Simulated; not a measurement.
# F6CoPt, PBE +U with spin-orbit coupling: a self-consistent calculation at fixed positions

Program: an electronic-structure code (development build), plane waves with its own PAW datasets. The cell is a crystal's, with a point defect. It was generated, and needn't be a real material.

## Input

Lengths are in Å, energies in eV and positions fractional. Keys for the starting density, mixing and convergence are left out.

```yaml
crystal:
  lattice:
    - [4.8311, -0.036804, -0.042104]
    - [-2.447423, 4.239812, 0.049498]
    - [-0.017515, -2.78403, 4.377106]
  atoms:
    - { symbol: F, position: [0.022915, 0.019017, 0.015605] }
    - { symbol: Co, position: [0.507201, 0.018614, 0.504878], spin: 3, spin_axis: [0.99993, -0.00762, -0.00871] }
    - { symbol: F, position: [0.23068, 0.861059, 0.748597] }
    - { symbol: F, position: [0.861185, 0.092638, 0.747185] }
    - { symbol: F, position: [0.64091, 0.512032, 0.74493] }
    - { symbol: F, position: [0.753579, 0.125377, 0.258583] }
    - { symbol: F, position: [0.121474, 0.872259, 0.229571] }
    - { symbol: Pt, position: [0.348255, 0.49045, 0.244147] }
kpoints:
  mp_grid: { grid: [5, 5, 4], shift: [0.5, 0.0, 0.5] }
magnetization:
  noncollinear: true
  spin_orbit: true
scf:
  occupations: { method: fermi_dirac, width: 0.0899 }
hamiltonian:
  pseudopotentials: { kind: paw_fr }
  xc: pbe
  hubbard:
    projectors: all-electron-ortho-atomic
    sites: [{ species: Co, l: d, u_eff: 6.2 }]
basis:
  ecutwfc: 420
```

## Result

- Free energy: -22514.3708 eV per cell, -2814.2963 eV per atom (its zero depends on the PAW datasets)
- Energy extrapolated to zero smearing: -22514.3378 eV per cell
- Valence electrons: 77
- k-points at the start of the run: 100
- Spin: spinor wavefunctions
- Total spin moment of the cell: about (0.2, 0.8, -0.9) μB

Electrons near each atom are the smooth valence density's integral over a sphere (radii in Å: F 0.96, Co 1.39, Pt 1.40). The spheres may overlap, only waves up to 11 Å⁻¹ are summed, and the values aren't ionic charges. The spin moments are the program's own, under a smooth weight round each atom that overlaps its neighbours', so an atom can show some of a neighbour's spin and they needn't add up to the total.

| Atom | Electrons | Spin moment (x, y, z), μB |
|---|---|---|
| F 1 | 6.78 | -0.16, -0.36, 0.38 |
| Co 2 | 18.29 | 0.56, 1.45, -1.60 |
| F 3 | 6.62 | -0.05, -0.07, 0.09 |
| F 4 | 6.65 | -0.01, -0.04, 0.03 |
| F 5 | 6.65 | 0.04, 0.11, -0.11 |
| F 6 | 6.69 | 0.01, 0.05, -0.04 |
| F 7 | 6.65 | -0.04, -0.10, 0.08 |
| Pt 8 | 17.45 | -0.02, -0.02, 0.01 |

Eigenvalues of the Hubbard occupation matrices (spin and orbital together):

- Co 2 3d: 0.16 0.20 0.26 0.75 0.86 0.91 0.98 0.99 1.00 1.00

Long-wave Fourier components of the smooth valence density, as the integral over the cell of the density times exp(-iG·r), in electrons:

| h k l | d, Å | Re | Im |
|---|---|---|---|
| 0 0 1 | 4.395 | -7.70 | -7.54 |
| 1 -1 0 | 4.045 | -3.28 | 4.72 |
| 0 1 -1 | 4.004 | -5.53 | -5.68 |
| 1 0 0 | 3.962 | -10.2 | -5.66 |
| 0 1 0 | 3.577 | 17.6 | -1.04 |
| 1 0 -1 | 3.535 | 30.4 | -5.26 |
| 1 -1 1 | 3.519 | 29.7 | -3.51 |
| 1 -1 -1 | 2.626 | 8.21 | 2.71 |
| 0 1 -2 | 2.581 | 15.0 | -1.40 |
| 1 0 1 | 2.575 | 7.50 | -0.71 |
| 1 -2 1 | 2.447 | -2.03 | 4.30 |
| 1 1 -1 | 2.416 | -0.09 | -0.44 |
| 2 -1 0 | 2.415 | 4.68 | -4.46 |
| 0 1 1 | 2.250 | -7.77 | 4.73 |

This state isn't known to be the ground state.
